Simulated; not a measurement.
# F6MoZr, PBE +U: a self-consistent calculation at fixed positions

Program: an electronic-structure code (development build), plane waves with its own PAW datasets. The cell is a known structure type with other elements put in, at an estimated volume. It was generated, and needn't be a real material.

## Input

Lengths are in Å, energies in eV and positions fractional. Keys for the starting density, mixing and convergence are left out.

```yaml
crystal:
  lattice:
    - [0.0, 4.023474, 4.023474]
    - [4.023474, 0.0, 4.023474]
    - [4.023474, 4.023474, 0.0]
  atoms:
    - { symbol: F, position: [0.788, 0.212, 0.212] }
    - { symbol: F, position: [0.212, 0.788, 0.212] }
    - { symbol: F, position: [0.212, 0.788, 0.788] }
    - { symbol: F, position: [0.788, 0.212, 0.788] }
    - { symbol: F, position: [0.212, 0.212, 0.788] }
    - { symbol: F, position: [0.788, 0.788, 0.212] }
    - { symbol: Mo, position: [0.0, 0.0, 0.0] }
    - { symbol: Zr, position: [0.5, 0.5, 0.5] }
kpoints:
  mp_grid: { grid: [4, 4, 4], shift: [0.0, 0.0, 0.0] }
magnetization:
  spin_polarized: true
scf:
  occupations: { method: fermi_dirac }
hamiltonian:
  pseudopotentials: { kind: paw }
  xc: pbe
  hubbard:
    projectors: all-electron-ortho-atomic
    sites: [{ species: Mo, l: d, u_eff: 3.52 }]
    double_counting: amf
basis:
  ecutwfc: 420
```

## Result

- Free energy: -13986.4645 eV per cell, -1748.3081 eV per atom (its zero depends on the PAW datasets)
- Energy extrapolated to zero smearing: -13986.3987 eV per cell
- Valence electrons: 68
- k-points at the start of the run: 36 (the crystal's symmetry wasn't imposed)
- Spin: collinear
- Total spin moment of the cell: about -0.1 μB

Electrons near each atom are the smooth valence density's integral over a sphere (radii in Å: F 0.96, Mo 1.40, Zr 1.40). The spheres may overlap, only waves up to 11 Å⁻¹ are summed, and the values aren't ionic charges. The spin moments are the program's own, from other spheres that don't overlap.

| Atom | Electrons | Spin moment, μB |
|---|---|---|
| F 1 | 6.93 | 0.04 |
| F 2 | 6.93 | 0.04 |
| F 3 | 6.93 | 0.04 |
| F 4 | 6.93 | 0.04 |
| F 5 | 6.93 | 0.04 |
| F 6 | 6.93 | 0.04 |
| Mo 7 | 17.15 | 0.57 |
| Zr 8 | 9.95 | -0.77 |

Eigenvalues of the Hubbard occupation matrices (spin up; spin down):

- Mo 7 4d: 0.23 0.30 0.30 0.87 0.87; 0.27 0.27 0.31 0.31 0.37

Long-wave Fourier components of the smooth valence density, as its integral over the cell times exp(-iG·r), in electrons:

| h k l | d, Å | Re | Im |
|---|---|---|---|
| 0 0 1 | 4.646 | 10.9 | 0.00 |
| 0 1 0 | 4.646 | 10.9 | 0.00 |
| 1 0 0 | 4.646 | 10.9 | 0.00 |
| 1 1 1 | 4.646 | 11.0 | 0.00 |
| 0 1 1 | 4.024 | 31.0 | 0.00 |
| 1 0 1 | 4.024 | 31.0 | 0.00 |
| 1 1 0 | 4.024 | 31.0 | 0.00 |
| 0 1 -1 | 2.845 | 4.59 | 0.00 |
| 1 0 -1 | 2.845 | 4.59 | 0.00 |
| 1 1 2 | 2.845 | 4.71 | 0.00 |
| 1 2 1 | 2.845 | 4.71 | 0.00 |
| 1 -1 0 | 2.845 | 4.59 | 0.00 |
| 2 1 1 | 2.845 | 4.71 | 0.00 |
| 0 1 2 | 2.426 | -0.26 | 0.00 |

This state isn't known to be the ground state.
